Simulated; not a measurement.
# O2Gd2S, r2SCAN: a self-consistent calculation at fixed positions

Program: an electronic-structure code (development build), plane waves with its own PAW datasets. The cell matches entry 1521699 of the Crystallography Open Database, at 1.023 times its volume per atom.

## Input

Lengths are in Å, energies in eV and positions fractional. Keys for the starting density, mixing and convergence are left out.

```yaml
crystal:
  lattice:
    - [3.88002152, 0.0, 0.0]
    - [-1.94001076, 3.36019335, 0.0]
    - [0.0, 0.0, 6.71422057]
  atoms:
    - { symbol: O, position: [0.3333, 0.6667, 0.372] }
    - { symbol: O, position: [0.6667, 0.3333, 0.628] }
    - { symbol: Gd, position: [0.6667, 0.3333, 0.268] }
    - { symbol: Gd, position: [0.3333, 0.6667, 0.732] }
    - { symbol: S, position: [0.0, 0.0, 0.0] }
kpoints:
  mp_grid: { grid: [5, 5, 3], shift: [0.0, 0.0, 0.5] }
magnetization:
  spin_polarized: false
scf:
  occupations: { method: fermi_dirac, width: 0.0272 }
hamiltonian:
  pseudopotentials: { kind: paw }
  xc: r2scan
basis:
  ecutwfc: 500
```

## Result

- Free energy: -20729.5355 eV per cell, -4145.9071 eV per atom (its zero depends on the PAW datasets)
- Energy extrapolated to zero smearing: -20729.5249 eV per cell
- Valence electrons: 54
- k-points at the start of the run: 38 (the crystal's symmetry wasn't imposed)
- Spin: not polarised

Electrons near each atom are the smooth valence density's integral over a sphere (radii in Å: O 0.95, Gd 1.40, S 1.32). The spheres may overlap, only waves up to 11 Å⁻¹ are summed, and the values aren't ionic charges.

| Atom | Electrons |
|---|---|
| O 1 | 5.68 |
| O 2 | 5.68 |
| Gd 3 | 15.76 |
| Gd 4 | 15.76 |
| S 5 | 5.46 |

Long-wave Fourier components of the smooth valence density, as its integral over the cell times exp(-iG·r), in electrons:

| h k l | d, Å | Re | Im |
|---|---|---|---|
| 0 0 1 | 6.714 | -6.34 | 0.00 |
| 1 0 0 | 3.360 | -13.2 | 0.00 |
| 1 -1 0 | 3.360 | -13.2 | 0.00 |
| 0 1 0 | 3.360 | -13.2 | 0.00 |
| 0 0 2 | 3.357 | -19.4 | 0.00 |
| 1 0 1 | 3.005 | 19.4 | 0.00 |
| 1 0 -1 | 3.005 | -5.23 | 0.00 |
| 1 -1 1 | 3.005 | -5.22 | 0.00 |
| 1 -1 -1 | 3.005 | 19.4 | 0.00 |
| 0 1 1 | 3.005 | -5.23 | 0.00 |
| 0 1 -1 | 3.005 | 19.4 | 0.00 |
| 1 0 2 | 2.375 | 13.1 | 0.00 |
| 1 0 -2 | 2.375 | 6.50 | 0.00 |
| 1 -1 2 | 2.375 | 6.51 | 0.00 |

This state isn't known to be the ground state.
